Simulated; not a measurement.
# Cu4Zn2Si2SeS7, PBE +U: a self-consistent calculation at fixed positions

Program: an electronic-structure code (development build), plane waves with its own PAW datasets. The cell is a crystal's, with a point defect. It was generated, and needn't be a real material.

## Input

Lengths are in Å, energies in eV and positions fractional. Keys for the starting density, mixing and convergence are left out.

```yaml
crystal:
  lattice:
    - [7.63945, -0.255787, 0.02403]
    - [-0.220113, 6.510845, -0.201459]
    - [0.019836, -0.193253, 6.176443]
  atoms:
    - { symbol: Cu, position: [0.2494, 0.168687, 0.335256], spin: 1.0 }
    - { symbol: Cu, position: [0.255986, 0.831614, 0.835498], spin: 1.0 }
    - { symbol: Cu, position: [0.739132, 0.185015, 0.340648], spin: 1.0 }
    - { symbol: Cu, position: [0.758095, 0.837688, 0.844291], spin: 1.0 }
    - { symbol: Zn, position: [0.004093, 0.356326, 0.845519] }
    - { symbol: Zn, position: [0.490676, 0.656898, 0.352267] }
    - { symbol: Si, position: [0.005077, 0.66806, 0.333795] }
    - { symbol: Si, position: [0.507662, 0.317757, 0.854521] }
    - { symbol: Se, position: [0.000903, 0.370604, 0.467702] }
    - { symbol: S, position: [0.491304, 0.640755, 0.954067] }
    - { symbol: S, position: [0.995441, 0.691024, 0.990274] }
    - { symbol: S, position: [0.496177, 0.3114, 0.49791] }
    - { symbol: S, position: [0.260586, 0.171613, 0.958785] }
    - { symbol: S, position: [0.245769, 0.829323, 0.448147] }
    - { symbol: S, position: [0.722648, 0.163595, 0.973791] }
    - { symbol: S, position: [0.761535, 0.83531, 0.458005] }
kpoints:
  mp_grid: { grid: [3, 3, 3], shift: [0.0, 0.5, 0.5] }
magnetization:
  spin_polarized: true
scf:
  occupations: { method: fermi_dirac, width: 0.0129 }
hamiltonian:
  pseudopotentials: { kind: paw }
  xc: pbe
  hubbard:
    sites: [{ species: Cu, l: d, u_eff: 6.05 }]
    projectors: all-electron-ortho-atomic
basis:
  ecutwfc: 420
```

## Result

- Free energy: -46199.7808 eV per cell, -2887.4863 eV per atom (its zero depends on the PAW datasets)
- Energy extrapolated to zero smearing: -46199.7808 eV per cell
- Valence electrons: 166
- k-points at the start of the run: 14
- Spin: collinear, with every site's spin moment under 0.01 μB

Electrons near each atom are the smooth valence density's integral over a sphere (radii in Å: Cu 1.40, Zn 1.40, Si 1.40, Se 1.40, S 1.32). The spheres may overlap, only waves up to 11 Å⁻¹ are summed, and the values aren't ionic charges.

| Atom | Electrons |
|---|---|
| Cu 1 | 18.71 |
| Cu 2 | 18.63 |
| Cu 3 | 18.77 |
| Cu 4 | 18.68 |
| Zn 5 | 11.29 |
| Zn 6 | 11.27 |
| Si 7 | 3.91 |
| Si 8 | 3.91 |
| Se 9 | 15.37 |
| S 10 | 5.46 |
| S 11 | 5.54 |
| S 12 | 5.52 |
| S 13 | 5.49 |
| S 14 | 5.52 |
| S 15 | 5.52 |
| S 16 | 5.39 |

Long-wave Fourier components of the smooth valence density, as its integral over the cell times exp(-iG·r), in electrons:

| h k l | d, Å | Re | Im |
|---|---|---|---|
| 1 0 0 | 7.626 | 7.95 | -1.35 |
| 0 1 0 | 6.490 | 11.5 | -7.39 |
| 0 0 1 | 6.168 | -8.93 | -2.25 |
| 1 -1 0 | 5.115 | -9.40 | 14.9 |
| 1 0 1 | 4.803 | -0.22 | 10.4 |
| 1 0 -1 | 4.788 | -0.16 | -9.16 |
| 1 1 0 | 4.787 | -6.57 | -15.0 |
| 0 1 -1 | 4.616 | 40.8 | 24.2 |
| 0 1 1 | 4.339 | -25.4 | 27.7 |
| 1 -1 1 | 4.039 | 2.96 | -10.3 |
| 1 1 -1 | 3.864 | 2.63 | 13.8 |
| 1 -1 -1 | 3.842 | 4.25 | -1.38 |
| 2 0 0 | 3.813 | -32.9 | 1.09 |
| 1 1 1 | 3.704 | -1.61 | 2.24 |

This state isn't known to be the ground state.
